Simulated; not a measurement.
# Sc8K8S15Se, a composed functional: a self-consistent calculation at fixed positions

Program: an electronic-structure code (development build), plane waves with its own PAW datasets. The cell is a crystal's, with a point defect. It was generated, and needn't be a real material.

## Input

Lengths are in Å, energies in eV and positions fractional. Keys for the starting density, mixing and convergence are left out.

```yaml
crystal:
  lattice:
    - [4.093972, 2.223122, -6.977695]
    - [1.921937, 10.329878, 0.036235]
    - [10.294052, -3.574999, -0.045747]
  atoms:
    - { symbol: Sc, position: [0.501782, 0.369851, 0.125729] }
    - { symbol: Sc, position: [0.491341, 0.756537, 0.256965] }
    - { symbol: Sc, position: [0.49083, 0.882652, 0.632312] }
    - { symbol: Sc, position: [0.493488, 0.995078, 0.002477] }
    - { symbol: Sc, position: [0.495667, 0.128237, 0.378181] }
    - { symbol: Sc, position: [0.498515, 0.247801, 0.752412] }
    - { symbol: Sc, position: [0.504136, 0.494666, 0.498906] }
    - { symbol: Sc, position: [0.501646, 0.621425, 0.875213] }
    - { symbol: K, position: [0.006527, 0.996487, 0.996343] }
    - { symbol: K, position: [0.001255, 0.492033, 0.499179] }
    - { symbol: K, position: [0.993943, 0.749774, 0.258871] }
    - { symbol: K, position: [0.002165, 0.121695, 0.372372] }
    - { symbol: K, position: [0.998928, 0.251609, 0.75053] }
    - { symbol: K, position: [0.004319, 0.375001, 0.121131] }
    - { symbol: K, position: [0.997152, 0.622539, 0.873526] }
    - { symbol: K, position: [0.999488, 0.872025, 0.626283] }
    - { symbol: S, position: [0.289258, 0.862451, 0.109366] }
    - { symbol: S, position: [0.292501, 0.234522, 0.238381] }
    - { symbol: S, position: [0.285922, 0.365438, 0.608695] }
    - { symbol: S, position: [0.28978, 0.612745, 0.362768] }
    - { symbol: S, position: [0.298222, 0.732607, 0.729742] }
    - { symbol: S, position: [0.288398, 0.987508, 0.486384] }
    - { symbol: S, position: [0.293557, 0.116089, 0.85917] }
    - { symbol: S, position: [0.294067, 0.4856, 0.987468] }
    - { symbol: S, position: [0.714241, 0.512745, 0.013066] }
    - { symbol: S, position: [0.706814, 0.885928, 0.142809] }
    - { symbol: S, position: [0.706922, 0.014847, 0.516042] }
    - { symbol: S, position: [0.712715, 0.26179, 0.260338] }
    - { symbol: S, position: [0.707116, 0.384661, 0.641368] }
    - { symbol: S, position: [0.708696, 0.63805, 0.386069] }
    - { symbol: Se, position: [0.703914, 0.770127, 0.76411] }
    - { symbol: S, position: [0.717652, 0.138277, 0.886211] }
kpoints:
  mp_grid: { grid: [3, 2, 2], shift: [0.0, 0.5, 0.0] }
magnetization:
  spin_polarized: false
scf:
  occupations: { method: fermi_dirac }
  lower_state_search: "off"
hamiltonian:
  pseudopotentials: { kind: paw }
  xc: { exchange: b88, correlation: lyp }
basis:
  ecutwfc: 420
```

## Result

- Free energy: -48618.9182 eV per cell, -1519.3412 eV per atom (its zero depends on the PAW datasets)
- Energy extrapolated to zero smearing: -48618.9181 eV per cell
- Valence electrons: 266
- k-points at the start of the run: 6
- Spin: not polarised

Electrons near each atom are the smooth valence density's integral over a sphere (radii in Å: Sc 1.40, K 1.40, S 1.32, Se 1.40). The spheres may overlap, only waves up to 11 Å⁻¹ are summed, and the values aren't ionic charges.

| Atom | Electrons |
|---|---|
| Sc 1 | 9.28 |
| Sc 2 | 9.30 |
| Sc 3 | 9.33 |
| Sc 4 | 9.33 |
| Sc 5 | 9.29 |
| Sc 6 | 9.31 |
| Sc 7 | 9.30 |
| Sc 8 | 9.31 |
| K 9 | 7.89 |
| K 10 | 7.90 |
| K 11 | 7.89 |
| K 12 | 7.89 |
| K 13 | 7.90 |
| K 14 | 7.89 |
| K 15 | 7.89 |
| K 16 | 7.90 |
| S 17 | 5.36 |
| S 18 | 5.35 |
| S 19 | 5.35 |
| S 20 | 5.34 |
| S 21 | 5.35 |
| S 22 | 5.35 |
| S 23 | 5.37 |
| S 24 | 5.34 |
| S 25 | 5.33 |
| S 26 | 5.33 |
| S 27 | 5.34 |
| S 28 | 5.34 |
| S 29 | 5.35 |
| S 30 | 5.33 |
| Se 31 | 15.17 |
| S 32 | 5.32 |

Long-wave Fourier components of the smooth valence density, as its integral over the cell times exp(-iG·r), in electrons:

| h k l | d, Å | Re | Im |
|---|---|---|---|
| 0 0 1 | 9.549 | 0.23 | 10.3 |
| 0 1 0 | 9.326 | 1.94 | 8.44 |
| 0 1 -1 | 8.110 | 9.16 | -0.34 |
| 1 0 1 | 7.534 | -9.73 | -1.65 |
| 1 1 0 | 7.351 | -10.3 | -2.58 |
| 1 0 0 | 6.974 | -38.0 | 7.78 |
| 1 1 1 | 6.619 | 0.49 | -10.5 |
| 0 1 1 | 5.800 | -9.03 | 1.89 |
| 1 -1 1 | 5.314 | -3.42 | 8.43 |
| 1 1 -1 | 5.261 | -2.71 | 7.68 |
| 1 0 2 | 5.226 | 1.27 | -9.88 |
| 1 2 0 | 5.035 | 0.63 | -10.3 |
| 0 1 -2 | 4.948 | -0.03 | -9.39 |
| 0 2 -1 | 4.854 | 1.60 | 8.23 |

This state isn't known to be the ground state.
